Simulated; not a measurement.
# S2Ir2, r2SCAN +U: a self-consistent calculation at fixed positions

Program: an electronic-structure code (development build), plane waves with its own PAW datasets. The cell is a known structure type with other elements put in, at an estimated volume. It was generated, and needn't be a real material.

## Input

Lengths are in Å, energies in eV and positions fractional. Keys for the starting density, mixing and convergence are left out.

```yaml
crystal:
  lattice:
    - [3.58764907, 0.0, 0.0]
    - [1.79381907, 3.10699927, 0.0]
    - [0.0, 0.0, 5.24964087]
  atoms:
    - { symbol: S, position: [0.66666, 0.66667, 0.25] }
    - { symbol: S, position: [0.33334, 0.33333, 0.75] }
    - { symbol: Ir, position: [0.0, 0.0, 0.0] }
    - { symbol: Ir, position: [0.0, 0.0, 0.5] }
kpoints:
  mp_grid: { grid: [6, 6, 4], shift: [0.0, 0.0, 0.5] }
magnetization:
  spin_polarized: false
scf:
  occupations: { method: fermi_dirac }
  lower_state_search: "off"
hamiltonian:
  pseudopotentials: { kind: paw }
  xc: r2scan
  hubbard:
    projectors: all-electron-ortho-atomic
    sites: [{ species: Ir, l: d, u_eff: 3.31 }]
basis:
  ecutwfc: 500
```

## Result

- Free energy: -25703.8675 eV per cell, -6425.9669 eV per atom (its zero depends on the PAW datasets)
- Energy extrapolated to zero smearing: -25703.8343 eV per cell
- Valence electrons: 46
- k-points at the start of the run: 14
- Spin: not polarised

Electrons near each atom are the smooth valence density's integral over a sphere (radii in Å: S 1.32, Ir 1.40). The spheres may overlap, only waves up to 11 Å⁻¹ are summed, and the values aren't ionic charges.

| Atom | Electrons |
|---|---|
| S 1 | 5.70 |
| S 2 | 5.70 |
| Ir 3 | 16.35 |
| Ir 4 | 16.35 |

Eigenvalues of the Hubbard occupation matrices (for one spin):

- Ir 3 5d: 0.64 0.64 0.86 0.96 0.96
- Ir 4 5d: 0.64 0.64 0.86 0.96 0.96

Long-wave Fourier components of the smooth valence density, as its integral over the cell times exp(-iG·r), in electrons:

| h k l | d, Å | Re | Im |
|---|---|---|---|
| 0 1 0 | 3.107 | 18.0 | 0.00 |
| 1 0 0 | 3.107 | 18.0 | 0.00 |
| 1 1 0 | 3.107 | 18.0 | 0.00 |
| 0 1 1 | 2.674 | 3.53 | 0.00 |
| 0 1 -1 | 2.674 | -3.53 | 0.00 |
| 1 0 1 | 2.674 | 3.53 | 0.00 |
| 1 0 -1 | 2.674 | -3.53 | 0.00 |
| 1 1 1 | 2.674 | -3.53 | 0.00 |
| 1 1 -1 | 2.674 | 3.53 | 0.00 |
| 0 0 2 | 2.625 | 13.6 | 0.00 |
| 0 1 2 | 2.005 | 12.3 | 0.00 |
| 0 1 -2 | 2.005 | 12.3 | 0.00 |
| 1 0 2 | 2.005 | 12.3 | 0.00 |
| 1 0 -2 | 2.005 | 12.3 | 0.00 |

This state isn't known to be the ground state.
